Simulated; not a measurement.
# LiBe15S16, r2SCAN: a self-consistent calculation at fixed positions

Program: an electronic-structure code (development build), plane waves with its own PAW datasets. The cell is a crystal's, with a point defect. It was generated, and needn't be a real material.

## Input

Lengths are in Å, energies in eV and positions fractional. Keys for the starting density, mixing and convergence are left out.

```yaml
crystal:
  lattice:
    - [-4.93456395, 4.93456395, 4.93456395]
    - [4.93456395, -4.93456395, 4.93456395]
    - [4.93456395, 4.93456395, -4.93456395]
  atoms:
    - { symbol: Li, position: [0.0, 0.0, 0.0] }
    - { symbol: Be, position: [0.0, 0.25, 0.75] }
    - { symbol: Be, position: [0.0, 0.5, 0.5] }
    - { symbol: Be, position: [0.0, 0.75, 0.25] }
    - { symbol: Be, position: [0.25, 0.0, 0.75] }
    - { symbol: Be, position: [0.25, 0.25, 0.5] }
    - { symbol: Be, position: [0.25, 0.5, 0.25] }
    - { symbol: Be, position: [0.25, 0.75, 0.0] }
    - { symbol: Be, position: [0.5, 0.0, 0.5] }
    - { symbol: Be, position: [0.5, 0.25, 0.25] }
    - { symbol: Be, position: [0.5, 0.5, 0.0] }
    - { symbol: Be, position: [0.5, 0.75, 0.75] }
    - { symbol: Be, position: [0.75, 0.0, 0.25] }
    - { symbol: Be, position: [0.75, 0.25, 0.0] }
    - { symbol: Be, position: [0.75, 0.5, 0.75] }
    - { symbol: Be, position: [0.75, 0.75, 0.5] }
    - { symbol: S, position: [0.25, 0.25, 0.25], spin: 0.25 }
    - { symbol: S, position: [0.25, 0.5, 0.0] }
    - { symbol: S, position: [0.25, 0.75, 0.75] }
    - { symbol: S, position: [0.25, 0.0, 0.5] }
    - { symbol: S, position: [0.5, 0.25, 0.0] }
    - { symbol: S, position: [0.5, 0.5, 0.75] }
    - { symbol: S, position: [0.5, 0.75, 0.5] }
    - { symbol: S, position: [0.5, 0.0, 0.25] }
    - { symbol: S, position: [0.75, 0.25, 0.75] }
    - { symbol: S, position: [0.75, 0.5, 0.5] }
    - { symbol: S, position: [0.75, 0.75, 0.25] }
    - { symbol: S, position: [0.75, 0.0, 0.0], spin: 0.25 }
    - { symbol: S, position: [0.0, 0.25, 0.5] }
    - { symbol: S, position: [0.0, 0.5, 0.25] }
    - { symbol: S, position: [0.0, 0.75, 0.0], spin: 0.25 }
    - { symbol: S, position: [0.0, 0.0, 0.75], spin: 0.25 }
kpoints:
  mp_grid: { grid: [3, 3, 3], shift: [0.5, 0.5, 0.5] }
magnetization:
  spin_polarized: true
scf:
  occupations: { method: fermi_dirac }
hamiltonian:
  pseudopotentials: { kind: paw }
  xc: r2scan
basis:
  ecutwfc: 500
```

## Result

- Free energy: -16135.0924 eV per cell, -504.2216 eV per atom (its zero depends on the PAW datasets)
- Energy extrapolated to zero smearing: -16134.9847 eV per cell
- Valence electrons: 129
- k-points at the start of the run: 4
- Spin: collinear, with every site's spin moment under 0.01 μB

Electrons near each atom are the smooth valence density's integral over a sphere (radii in Å: Li 1.40, Be 1.31, S 1.32). The spheres may overlap, only waves up to 11 Å⁻¹ are summed, and the values aren't ionic charges.

| Atom | Electrons |
|---|---|
| Li 1 | 3.94 |
| Be 2 | 2.22 |
| Be 3 | 2.23 |
| Be 4 | 2.22 |
| Be 5 | 2.22 |
| Be 6 | 2.22 |
| Be 7 | 2.22 |
| Be 8 | 2.22 |
| Be 9 | 2.23 |
| Be 10 | 2.22 |
| Be 11 | 2.23 |
| Be 12 | 2.22 |
| Be 13 | 2.22 |
| Be 14 | 2.22 |
| Be 15 | 2.22 |
| Be 16 | 2.22 |
| S 17 | 5.52 |
| S 18 | 5.55 |
| S 19 | 5.55 |
| S 20 | 5.55 |
| S 21 | 5.55 |
| S 22 | 5.55 |
| S 23 | 5.55 |
| S 24 | 5.55 |
| S 25 | 5.55 |
| S 26 | 5.55 |
| S 27 | 5.55 |
| S 28 | 5.52 |
| S 29 | 5.55 |
| S 30 | 5.55 |
| S 31 | 5.52 |
| S 32 | 5.52 |

Long-wave Fourier components of the smooth valence density, as its integral over the cell times exp(-iG·r), in electrons:

| h k l | d, Å | Re | Im |
|---|---|---|---|
| 0 0 1 | 6.979 | 1.20 | 0.00 |
| 0 1 0 | 6.979 | 1.20 | 0.00 |
| 0 1 -1 | 6.979 | 1.20 | 0.00 |
| 1 0 0 | 6.979 | 1.20 | 0.00 |
| 1 0 -1 | 6.979 | 1.20 | 0.00 |
| 1 -1 0 | 6.979 | 1.20 | 0.00 |
| 1 1 -1 | 4.935 | 1.21 | 0.00 |
| 1 -1 1 | 4.935 | 1.21 | 0.00 |
| 1 -1 -1 | 4.935 | 1.21 | 0.00 |
| 0 1 1 | 4.029 | 1.30 | 0.08 |
| 0 1 -2 | 4.029 | 1.30 | 0.08 |
| 0 2 -1 | 4.029 | 1.30 | -0.08 |
| 1 0 1 | 4.029 | 1.30 | 0.08 |
| 1 0 -2 | 4.029 | 1.30 | 0.08 |

This state isn't known to be the ground state.
